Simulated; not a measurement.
# SY2N, PBE: a self-consistent calculation at fixed positions

Program: an electronic-structure code (development build), plane waves with its own PAW datasets. The cell is a known structure type with other elements put in, at an estimated volume. It was generated, and needn't be a real material.

## Input

Lengths are in Å, energies in eV and positions fractional. Keys for the starting density, mixing and convergence are left out.

```yaml
crystal:
  lattice:
    - [3.571355, 0.0, 0.0]
    - [-1.785677, 3.092888, 0.0]
    - [0.0, -2.061923, 6.853071]
  atoms:
    - { symbol: S, position: [0.0, 0.0, 0.0] }
    - { symbol: "Y", position: [0.22397, 0.44794, 0.67191] }
    - { symbol: "Y", position: [0.77603, 0.55206, 0.32809] }
    - { symbol: "N", position: [0.5, 0.0, 0.5] }
kpoints:
  mp_grid: { grid: [6, 6, 3], shift: [0.0, 0.5, 0.5] }
magnetization:
  spin_polarized: false
scf:
  occupations: { method: gaussian, width: 0.0208 }
  lower_state_search: "off"
hamiltonian:
  pseudopotentials: { kind: paw }
  xc: pbe
basis:
  ecutwfc: 420
```

## Result

- Free energy: -8989.6551 eV per cell, -2247.4138 eV per atom (its zero depends on the PAW datasets)
- Energy extrapolated to zero smearing: -8989.6546 eV per cell
- Valence electrons: 33
- k-points at the start of the run: 33
- Spin: not polarised

Electrons near each atom are the smooth valence density's integral over a sphere (radii in Å: S 1.32, Y 1.40, N 1.02). The spheres may overlap, only waves up to 11 Å⁻¹ are summed, and the values aren't ionic charges.

| Atom | Electrons |
|---|---|
| S 1 | 5.27 |
| Y 2 | 9.04 |
| Y 3 | 9.04 |
| N 4 | 4.90 |

Long-wave Fourier components of the smooth valence density, as its integral over the cell times exp(-iG·r), in electrons:

| h k l | d, Å | Re | Im |
|---|---|---|---|
| 0 0 1 | 6.853 | -8.16 | 0.00 |
| 0 0 2 | 3.426 | 0.60 | 0.00 |
| 0 1 -1 | 3.058 | 0.95 | 0.00 |
| 1 0 0 | 3.058 | 0.94 | 0.00 |
| 1 -1 0 | 3.058 | 0.94 | 0.00 |
| 0 1 0 | 2.962 | -3.80 | 0.00 |
| 1 0 -1 | 2.962 | -3.79 | 0.00 |
| 1 -1 1 | 2.962 | -3.79 | 0.00 |
| 0 1 -2 | 2.650 | 12.3 | 0.00 |
| 1 0 1 | 2.650 | 12.3 | 0.00 |
| 1 -1 -1 | 2.650 | 12.3 | 0.00 |
| 0 1 1 | 2.472 | 4.85 | 0.00 |
| 1 0 -2 | 2.472 | 4.84 | 0.00 |
| 1 -1 2 | 2.472 | 4.84 | 0.00 |

This state isn't known to be the ground state.
